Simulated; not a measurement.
# Ru2Li2S2O8, RPBE: a self-consistent calculation at fixed positions

Program: an electronic-structure code (development build), plane waves with its own PAW datasets. The cell is a known structure type with other elements put in, at an estimated volume. It was generated, and needn't be a real material.

## Input

Lengths are in Å, energies in eV and positions fractional. Keys for the starting density, mixing and convergence are left out.

```yaml
crystal:
  lattice:
    - [2.34933175, 4.06915792, 0.0]
    - [-2.34933175, 4.06915792, 0.0]
    - [0.0, 0.0, 7.81033055]
  atoms:
    - { symbol: Ru, position: [0.0, 0.0, 0.0], spin: 2.0 }
    - { symbol: Ru, position: [0.0, 0.0, 0.5], spin: -2.0 }
    - { symbol: Li, position: [0.33333, 0.33334, 0.311] }
    - { symbol: Li, position: [0.66667, 0.66666, 0.811] }
    - { symbol: S, position: [0.33333, 0.33334, 0.70785] }
    - { symbol: S, position: [0.66667, 0.66666, 0.20785] }
    - { symbol: O, position: [0.33333, 0.33334, 0.5411] }
    - { symbol: O, position: [0.66667, 0.66666, 0.0411] }
    - { symbol: O, position: [0.3589, 0.0622, 0.7615] }
    - { symbol: O, position: [0.9378, 0.4211, 0.2615] }
    - { symbol: O, position: [0.5789, 0.3589, 0.7615] }
    - { symbol: O, position: [0.6411, 0.9378, 0.2615] }
    - { symbol: O, position: [0.0622, 0.5789, 0.7615] }
    - { symbol: O, position: [0.4211, 0.6411, 0.2615] }
kpoints:
  mp_grid: { grid: [5, 5, 3], shift: [0.0, 0.0, 0.5] }
magnetization:
  spin_polarized: true
scf:
  occupations: { method: fermi_dirac }
hamiltonian:
  pseudopotentials: { kind: paw }
  xc: rpbe
basis:
  ecutwfc: 420
```

## Result

- Free energy: -18523.4645 eV per cell, -1323.1046 eV per atom (its zero depends on the PAW datasets)
- Energy extrapolated to zero smearing: -18523.4493 eV per cell
- Valence electrons: 98
- k-points at the start of the run: 14
- Spin: collinear
- Total spin moment of the cell: about 0.0 μB

Electrons near each atom are the smooth valence density's integral over a sphere (radii in Å: Ru 1.40, Li 1.40, S 1.32, O 0.95). The spheres may overlap, only waves up to 11 Å⁻¹ are summed, and the values aren't ionic charges. The spin moments are the program's own, from other spheres that don't overlap.

| Atom | Electrons | Spin moment, μB |
|---|---|---|
| Ru 1 | 14.52 | 2.47 |
| Ru 2 | 14.52 | -2.47 |
| Li 3 | 5.48 | 0.00 |
| Li 4 | 5.48 | 0.00 |
| S 5 | 14.70 | 0.00 |
| S 6 | 14.70 | 0.00 |
| O 7 | 6.33 | -0.02 |
| O 8 | 6.33 | 0.02 |
| O 9 | 6.36 | 0.00 |
| O 10 | 6.36 | 0.00 |
| O 11 | 6.36 | 0.00 |
| O 12 | 6.36 | 0.00 |
| O 13 | 6.36 | 0.00 |
| O 14 | 6.36 | 0.00 |

Long-wave Fourier components of the smooth valence density, as its integral over the cell times exp(-iG·r), in electrons:

| h k l | d, Å | Re | Im |
|---|---|---|---|
| 0 1 0 | 4.069 | 6.84 | 0.00 |
| 1 0 0 | 4.069 | 6.84 | 0.00 |
| 1 1 0 | 4.069 | 6.84 | 0.00 |
| 0 0 2 | 3.905 | -7.06 | -0.91 |
| 0 1 1 | 3.609 | 10.6 | 10.6 |
| 0 1 -1 | 3.609 | -10.6 | 10.6 |
| 1 0 1 | 3.609 | 10.6 | 10.6 |
| 1 0 -1 | 3.609 | -10.6 | 10.6 |
| 1 1 1 | 3.609 | -10.6 | -10.6 |
| 1 1 -1 | 3.609 | 10.6 | -10.6 |
| 0 1 2 | 2.818 | 22.9 | 1.17 |
| 0 1 -2 | 2.818 | 22.9 | -1.17 |
| 1 0 2 | 2.818 | 22.9 | 1.17 |
| 1 0 -2 | 2.818 | 22.9 | -1.17 |

This state isn't known to be the ground state.
